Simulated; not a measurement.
# B2SeV2, r2SCAN: a self-consistent calculation at fixed positions

Program: an electronic-structure code (development build), plane waves with its own PAW datasets. The cell is a crystal's, with a point defect. It was generated, and needn't be a real material.

## Input

Lengths are in Å, energies in eV and positions fractional. Keys for the starting density, mixing and convergence are left out.

```yaml
crystal:
  lattice:
    - [3.405925, 0.040031, -0.056921]
    - [0.040031, 3.40629, 0.001216]
    - [-0.117919, 0.002519, 7.048451]
  atoms:
    - { symbol: B, position: [0.995053, 0.96656, 0.003509] }
    - { symbol: B, position: [0.453486, 0.515361, 0.002001] }
    - { symbol: Se, position: [0.527955, 0.007505, 0.635683] }
    - { symbol: V, position: [0.473388, 0.007001, 0.259167] }
    - { symbol: V, position: [0.050115, 0.541443, 0.741907] }
kpoints:
  mp_grid: { grid: [5, 5, 3], shift: [0.5, 0.0, 0.0] }
magnetization:
  spin_polarized: false
scf:
  occupations: { method: cold, width: 0.0627 }
  lower_state_search: "off"
hamiltonian:
  pseudopotentials: { kind: paw }
  xc: r2scan
basis:
  ecutwfc: 500
```

## Result

- Free energy: -11622.0473 eV per cell, -2324.4095 eV per atom (its zero depends on the PAW datasets)
- Energy extrapolated to zero smearing: -11622.0464 eV per cell
- Valence electrons: 48
- k-points at the start of the run: 38
- Spin: not polarised

Electrons near each atom are the smooth valence density's integral over a sphere (radii in Å: B 1.15, Se 1.40, V 1.40). The spheres may overlap, only waves up to 11 Å⁻¹ are summed, and the values aren't ionic charges.

| Atom | Electrons |
|---|---|
| B 1 | 2.38 |
| B 2 | 2.40 |
| Se 3 | 15.30 |
| V 4 | 11.73 |
| V 5 | 12.27 |

Long-wave Fourier components of the smooth valence density, as its integral over the cell times exp(-iG·r), in electrons:

| h k l | d, Å | Re | Im |
|---|---|---|---|
| 0 0 1 | 7.045 | -5.71 | 11.0 |
| 0 0 2 | 3.523 | -16.5 | -11.9 |
| 0 1 0 | 3.406 | 11.9 | 1.94 |
| 1 0 0 | 3.404 | -11.7 | -2.73 |
| 1 0 -1 | 3.106 | 7.55 | -9.61 |
| 0 1 1 | 3.068 | -9.53 | -7.50 |
| 0 1 -1 | 3.065 | -5.19 | 8.87 |
| 1 0 1 | 3.026 | 7.02 | 6.48 |
| 1 0 -2 | 2.490 | -0.14 | -4.96 |
| 0 1 2 | 2.450 | -1.64 | -9.16 |
| 0 1 -2 | 2.447 | -1.18 | 6.74 |
| 1 1 0 | 2.436 | -20.3 | 5.46 |
| 1 0 2 | 2.408 | 2.96 | 10.5 |
| 1 -1 0 | 2.380 | -21.2 | 0.24 |

This state isn't known to be the ground state.
